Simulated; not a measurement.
# OH2, a composed functional: a self-consistent calculation at fixed positions

Program: an electronic-structure code (development build), plane waves with its own PAW datasets. The system is an isolated atom, molecule or cluster in a periodic box.

## Input

Lengths are in Å, energies in eV and positions fractional. Keys for the starting density, mixing and convergence are left out.

```yaml
crystal:
  lattice:
    - [12.048768, 0.0, 0.0]
    - [0.0, 12.234489, 0.0]
    - [0.0, 0.0, 12.000853]
  atoms:
    - { symbol: O, position: [0.464080165, 0.489785138, 0.478600963] }
    - { symbol: H, position: [0.468348016, 0.542964602, 0.534066904] }
    - { symbol: H, position: [0.535919835, 0.457035398, 0.465933096] }
kpoints:
  mp_grid: { grid: [1, 1, 1], shift: [0.0, 0.0, 0.0] }
magnetization:
  spin_polarized: false
scf:
  occupations: { method: fixed }
  lower_state_search: "off"
hamiltonian:
  pseudopotentials: { kind: paw }
  xc:
    exchange: { pbe: { weight: 1.0, kappa: 0.696, mu: 0.1209 } }
    correlation: pbesol
basis:
  ecutwfc: 420
```

## Result

- Free energy: -591.5825 eV per cell, -197.1942 eV per atom (its zero depends on the PAW datasets)
- Valence electrons: 8
- k-points at the start of the run: 1
- Spin: not polarised

Electrons near each atom are the smooth valence density's integral over a sphere (radii in Å: O 0.95, H 0.66). The spheres may overlap, only waves up to 11 Å⁻¹ are summed, and the values aren't ionic charges.

| Atom | Electrons |
|---|---|
| O 1 | 5.99 |
| H 2 | 1.14 |
| H 3 | 1.05 |

Long-wave Fourier components of the smooth valence density, as its integral over the cell times exp(-iG·r), in electrons:

| h k l | d, Å | Re | Im |
|---|---|---|---|
| 0 1 0 | 12.235 | -7.75 | -0.42 |
| 1 0 0 | 12.049 | -7.61 | -1.44 |
| 0 0 1 | 12.001 | -7.71 | -0.87 |
| 1 1 0 | 8.585 | 7.33 | 1.79 |
| 1 -1 0 | 8.585 | 7.42 | 1.00 |
| 0 1 1 | 8.567 | 7.38 | 1.25 |
| 0 1 -1 | 8.567 | 7.57 | -0.44 |
| 1 0 1 | 8.503 | 7.20 | 2.21 |
| 1 0 -1 | 8.503 | 7.48 | 0.56 |
| 1 1 1 | 6.982 | -6.84 | -2.53 |
| 1 1 -1 | 6.982 | -7.30 | -0.94 |
| 1 -1 1 | 6.982 | -7.10 | -1.78 |
| 1 -1 -1 | 6.982 | -7.20 | -0.15 |
| 0 2 0 | 6.117 | 7.06 | 0.77 |

This state isn't known to be the ground state.
